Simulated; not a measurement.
# InAg2Tm, a composed functional: a self-consistent calculation at fixed positions

Program: an electronic-structure code (development build), plane waves with its own PAW datasets. The cell matches entry 1509654 of the Crystallography Open Database, at 0.973 times its volume per atom.

## Input

Lengths are in Å, energies in eV and positions fractional. Keys for the starting density, mixing and convergence are left out.

```yaml
crystal:
  lattice:
    - [0.0, 3.4017044, 3.4017044]
    - [3.4017044, 0.0, 3.4017044]
    - [3.4017044, 3.4017044, 0.0]
  atoms:
    - { symbol: In, position: [0.0, 0.0, 0.0], spin: 0.0 }
    - { symbol: Ag, position: [0.25, 0.25, 0.25], spin: 0.0 }
    - { symbol: Ag, position: [0.75, 0.75, 0.75], spin: 0.0 }
    - { symbol: Tm, position: [0.5, 0.5, 0.5], spin: 1.4 }
  symmetry: { detect: false, time_reversal: true }
kpoints:
  mp_grid: { grid: [3, 3, 3], shift: [0, 0, 0] }
magnetization:
  spin_polarized: true
scf:
  occupations: { method: fermi_dirac }
hamiltonian:
  pseudopotentials: { kind: paw }
  xc:
    exchange: pbe
    correlation: pbe
    exx: { coeff: 0.41, omega: 0.301 }
basis:
  ecutwfc: 420
```

## Result

The hybrid ran on the mesh above. Its free energy and density were then corrected to a 5×5×5 mesh, by adding the change that a PBE run showed between the two meshes.

- Free energy: -33708.3627 eV per cell, -8427.0907 eV per atom (its zero depends on the PAW datasets)
- Valence electrons: 74
- k-points at the start of the run: 14
- Spin: collinear
- Total spin moment of the cell: about 2.2 μB

Electrons near each atom are the smooth valence density's integral over a sphere (radii in Å: In 1.40, Ag 1.40, Tm 1.40). The spheres may overlap, only waves up to 11 Å⁻¹ are summed, and the values aren't ionic charges. The spin moments are the program's own, from other spheres that don't overlap.

| Atom | Electrons | Spin moment, μB |
|---|---|---|
| In 1 | 11.54 | 0.01 |
| Ag 2 | 18.21 | 0.01 |
| Ag 3 | 18.21 | 0.01 |
| Tm 4 | 20.72 | 2.06 |

Long-wave Fourier components of the smooth valence density, as the integral over the cell of the density times exp(-iG·r), in electrons:

| h k l | d, Å | Re | Im |
|---|---|---|---|
| 1 1 1 | 3.928 | -8.49 | 0.00 |
| 0 0 1 | 3.928 | -8.49 | 0.00 |
| 0 1 0 | 3.928 | -8.49 | 0.00 |
| 1 0 0 | 3.928 | -8.49 | 0.00 |
| 0 1 1 | 3.402 | -2.52 | 0.00 |
| 1 0 1 | 3.402 | -2.52 | 0.00 |
| 1 1 0 | 3.402 | -2.51 | 0.00 |
| 1 2 1 | 2.405 | 40.2 | 0.00 |
| 2 1 1 | 2.405 | 40.2 | 0.00 |
| 0 1 -1 | 2.405 | 40.2 | 0.00 |
| 1 0 -1 | 2.405 | 40.2 | 0.00 |
| 1 1 2 | 2.405 | 40.2 | 0.00 |
| 1 -1 0 | 2.405 | 40.2 | 0.00 |
| 0 1 2 | 2.051 | -6.84 | 0.00 |

This state isn't known to be the ground state. The atoms' spin moments are those before the correction to the finer mesh. A hybrid can settle in a wrong state on a partly filled d or f shell, so these values are doubtful.
